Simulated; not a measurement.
# O16Ta2Rb6, PBE: a self-consistent calculation at fixed positions

Program: an electronic-structure code (development build), plane waves with its own PAW datasets. The cell is a slab in vacuum. It was generated, and needn't be a real material.

## Input

Lengths are in Å, energies in eV and positions fractional. Keys for the starting density, mixing and convergence are left out.

```yaml
crystal:
  lattice:
    - [6.419692, 0.0, 0.0]
    - [-2.537387, 5.86268, 0.0]
    - [0.0, 0.0, 18.544163]
  atoms:
    - { symbol: O, position: [0.35519, 0.961707, 0.253773] }
    - { symbol: O, position: [0.770034, 0.535111, 0.542097] }
    - { symbol: O, position: [0.306685, 0.445824, 0.140045] }
    - { symbol: O, position: [0.777739, 0.046873, 0.431423] }
    - { symbol: O, position: [0.960745, 0.819464, 0.171852] }
    - { symbol: O, position: [0.377276, 0.379247, 0.457235] }
    - { symbol: O, position: [0.45401, 0.829756, 0.072145] }
    - { symbol: O, position: [0.9085, 0.431389, 0.355101] }
    - { symbol: Ta, position: [0.246011, 0.743889, 0.157242] }
    - { symbol: Ta, position: [0.706948, 0.32108, 0.446552] }
    - { symbol: Rb, position: [0.528635, 0.459141, 0.021797] }
    - { symbol: Rb, position: [0.955238, 0.03643, 0.304875] }
    - { symbol: O, position: [0.543243, 0.891307, 0.246195] }
    - { symbol: O, position: [0.993845, 0.469191, 0.523815] }
    - { symbol: O, position: [0.138736, 0.420406, 0.212968] }
    - { symbol: O, position: [0.614853, 0.002539, 0.486872] }
    - { symbol: O, position: [0.949242, 0.673977, 0.123051] }
    - { symbol: O, position: [0.356425, 0.273514, 0.394776] }
    - { symbol: O, position: [0.418225, 0.032234, 0.084936] }
    - { symbol: O, position: [0.866809, 0.597792, 0.36342] }
    - { symbol: Rb, position: [0.617931, 0.393801, 0.230147] }
    - { symbol: Rb, position: [0.061361, 0.980516, 0.511675] }
    - { symbol: Rb, position: [0.899869, 0.1084, 0.089705] }
    - { symbol: Rb, position: [0.340336, 0.691138, 0.37632] }
kpoints:
  mp_grid: { grid: [3, 3, 1], shift: [0.0, 0.5, 0.0] }
magnetization:
  spin_polarized: false
scf:
  occupations: { method: fermi_dirac }
  lower_state_search: "off"
hamiltonian:
  pseudopotentials: { kind: paw }
  xc: pbe
basis:
  ecutwfc: 420
```

## Result

- Free energy: -48533.2537 eV per cell, -2022.2189 eV per atom (its zero depends on the PAW datasets)
- Energy extrapolated to zero smearing: -48533.1517 eV per cell
- Valence electrons: 176
- k-points at the start of the run: 5
- Spin: not polarised

Electrons near each atom are the smooth valence density's integral over a sphere (radii in Å: O 0.95, Ta 1.40, Rb 1.40). The spheres may overlap, only waves up to 11 Å⁻¹ are summed, and the values aren't ionic charges.

| Atom | Electrons |
|---|---|
| O 1 | 5.68 |
| O 2 | 5.45 |
| O 3 | 5.55 |
| O 4 | 5.82 |
| O 5 | 6.05 |
| O 6 | 5.87 |
| O 7 | 5.80 |
| O 8 | 6.23 |
| Ta 9 | 11.64 |
| Ta 10 | 11.34 |
| Rb 11 | 7.47 |
| Rb 12 | 7.51 |
| O 13 | 5.66 |
| O 14 | 5.42 |
| O 15 | 5.48 |
| O 16 | 5.75 |
| O 17 | 6.12 |
| O 18 | 5.86 |
| O 19 | 5.73 |
| O 20 | 6.19 |
| Rb 21 | 7.50 |
| Rb 22 | 7.50 |
| Rb 23 | 7.50 |
| Rb 24 | 7.53 |

Long-wave Fourier components of the smooth valence density, as the integral over the cell of the density times exp(-iG·r), in electrons:

| h k l | d, Å | Re | Im |
|---|---|---|---|
| 0 0 1 | 18.544 | -24.3 | -95.6 |
| 0 0 2 | 9.272 | 19.4 | -11.2 |
| 0 0 3 | 6.181 | -33.6 | -30.6 |
| 1 0 0 | 5.892 | -2.20 | 3.21 |
| 0 1 0 | 5.863 | -7.47 | 0.42 |
| 1 0 1 | 5.615 | -19.0 | -19.8 |
| 1 0 -1 | 5.615 | -2.42 | -22.5 |
| 0 1 1 | 5.590 | 14.0 | 19.5 |
| 0 1 -1 | 5.590 | -0.39 | 19.8 |
| 1 -1 0 | 5.353 | -16.7 | -6.97 |
| 1 -1 1 | 5.143 | 5.44 | 19.6 |
| 1 -1 -1 | 5.143 | 3.27 | -5.94 |
| 1 0 2 | 4.973 | -21.8 | 12.3 |
| 1 0 -2 | 4.973 | 9.39 | 20.2 |

This state isn't known to be the ground state.
